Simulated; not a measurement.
# Cl6Rb2LiTb, PBE: a self-consistent calculation at fixed positions

Program: an electronic-structure code (development build), plane waves with its own PAW datasets. The cell is a known structure type with other elements put in, at an estimated volume. It was generated, and needn't be a real material.

## Input

Lengths are in Å, energies in eV and positions fractional. Keys for the starting density, mixing and convergence are left out.

```yaml
crystal:
  lattice:
    - [0.0, 5.24209932, 5.24209932]
    - [5.24209932, 0.0, 5.24209932]
    - [5.24209932, 5.24209932, 0.0]
  atoms:
    - { symbol: Cl, position: [0.75, 0.25, 0.25] }
    - { symbol: Cl, position: [0.25, 0.75, 0.25] }
    - { symbol: Cl, position: [0.25, 0.75, 0.75] }
    - { symbol: Cl, position: [0.75, 0.25, 0.75] }
    - { symbol: Cl, position: [0.25, 0.25, 0.75] }
    - { symbol: Cl, position: [0.75, 0.75, 0.25] }
    - { symbol: Rb, position: [0.25, 0.25, 0.25] }
    - { symbol: Rb, position: [0.75, 0.75, 0.75] }
    - { symbol: Li, position: [0.5, 0.5, 0.5] }
    - { symbol: Tb, position: [0.0, 0.0, 0.0] }
kpoints:
  mp_grid: { grid: [3, 3, 3], shift: [0.0, 0.0, 0.0] }
magnetization:
  spin_polarized: true
scf:
  occupations: { method: fermi_dirac }
hamiltonian:
  pseudopotentials: { kind: paw }
  xc: pbe
basis:
  ecutwfc: 420
```

## Result

- Free energy: -23181.0777 eV per cell, -2318.1078 eV per atom (its zero depends on the PAW datasets)
- Energy extrapolated to zero smearing: -23181.0355 eV per cell
- Valence electrons: 82
- k-points at the start of the run: 4
- Spin: collinear
- Total spin moment of the cell: about 6.0 μB

Electrons near each atom are the smooth valence density's integral over a sphere (radii in Å: Cl 1.28, Rb 1.40, Li 1.40, Tb 1.40). The spheres may overlap, only waves up to 11 Å⁻¹ are summed, and the values aren't ionic charges. The spin moments are the program's own, from other spheres that don't overlap.

| Atom | Electrons | Spin moment, μB |
|---|---|---|
| Cl 1 | 6.25 | 0.01 |
| Cl 2 | 6.25 | 0.01 |
| Cl 3 | 6.25 | 0.01 |
| Cl 4 | 6.25 | 0.01 |
| Cl 5 | 6.25 | 0.01 |
| Cl 6 | 6.25 | 0.01 |
| Rb 7 | 7.42 | 0.00 |
| Rb 8 | 7.42 | 0.00 |
| Li 9 | 2.51 | 0.00 |
| Tb 10 | 16.75 | 5.86 |

Long-wave Fourier components of the smooth valence density, as its integral over the cell times exp(-iG·r), in electrons:

| h k l | d, Å | Re | Im |
|---|---|---|---|
| 0 0 1 | 6.053 | 13.7 | 0.00 |
| 0 1 0 | 6.053 | 13.7 | 0.00 |
| 1 0 0 | 6.053 | 13.7 | 0.00 |
| 1 1 1 | 6.053 | 13.7 | 0.00 |
| 0 1 1 | 5.242 | 15.9 | 0.00 |
| 1 0 1 | 5.242 | 15.9 | 0.00 |
| 1 1 0 | 5.242 | 15.9 | 0.00 |
| 0 1 -1 | 3.707 | 16.5 | 0.00 |
| 1 0 -1 | 3.707 | 16.5 | 0.00 |
| 1 1 2 | 3.707 | 16.5 | 0.00 |
| 1 2 1 | 3.707 | 16.5 | 0.00 |
| 1 -1 0 | 3.707 | 16.5 | 0.00 |
| 2 1 1 | 3.707 | 16.5 | 0.00 |
| 1 1 -1 | 3.161 | 10.1 | 0.00 |

This state isn't known to be the ground state. An open f shell has many self-consistent states, and a run often ends in a higher one.
